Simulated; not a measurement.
# Cr, r2SCAN: a self-consistent calculation at fixed positions

Program: an electronic-structure code (development build), plane waves with its own PAW datasets. The system is an isolated atom, molecule or cluster in a periodic box.

## Input

Lengths are in Å, energies in eV and positions fractional. Keys for the starting density, mixing and convergence are left out.

```yaml
crystal:
  lattice:
    - [8.419454, 0.0, 0.0]
    - [0.0, 8.419454, 0.0]
    - [0.0, 0.0, 8.419454]
  atoms:
    - { symbol: Cr, position: [0.5, 0.5, 0.5], spin: 6.0 }
kpoints:
  mp_grid: { grid: [1, 1, 1], shift: [0.0, 0.0, 0.0] }
magnetization:
  spin_polarized: true
scf:
  occupations: { method: methfessel_paxton, width: 0.0102 }
hamiltonian:
  pseudopotentials: { kind: paw }
  xc: r2scan
basis:
  ecutwfc: 500
```

## Result

- Free energy: -3379.2560 eV per cell, -3379.2560 eV per atom (its zero depends on the PAW datasets)
- Energy extrapolated to zero smearing: -3379.2560 eV per cell
- Valence electrons: 14
- k-points at the start of the run: 1
- Spin: collinear
- Total spin moment of the cell: about 6.0 μB

Electrons near each atom are the smooth valence density's integral over a sphere (radii in Å: Cr 1.40). The spheres may overlap, only waves up to 11 Å⁻¹ are summed, and the values aren't ionic charges. The spin moments are the program's own, from other spheres that don't overlap.

| Atom | Electrons | Spin moment, μB |
|---|---|---|
| Cr 1 | 12.79 | 5.98 |

Long-wave Fourier components of the smooth valence density, as its integral over the cell times exp(-iG·r), in electrons:

| h k l | d, Å | Re | Im |
|---|---|---|---|
| 0 0 1 | 8.419 | -13.1 | 0.00 |
| 0 1 0 | 8.419 | -13.1 | 0.00 |
| 1 0 0 | 8.419 | -13.1 | 0.00 |
| 0 1 1 | 5.954 | 12.4 | 0.00 |
| 0 1 -1 | 5.954 | 12.4 | 0.00 |
| 1 0 1 | 5.954 | 12.4 | 0.00 |
| 1 0 -1 | 5.954 | 12.4 | 0.00 |
| 1 1 0 | 5.954 | 12.4 | 0.00 |
| 1 -1 0 | 5.954 | 12.4 | 0.00 |
| 1 1 1 | 4.861 | -11.8 | 0.00 |
| 1 1 -1 | 4.861 | -11.8 | 0.00 |
| 1 -1 1 | 4.861 | -11.8 | 0.00 |
| 1 -1 -1 | 4.861 | -11.8 | 0.00 |
| 0 0 2 | 4.210 | 11.2 | 0.00 |

This state isn't known to be the ground state.
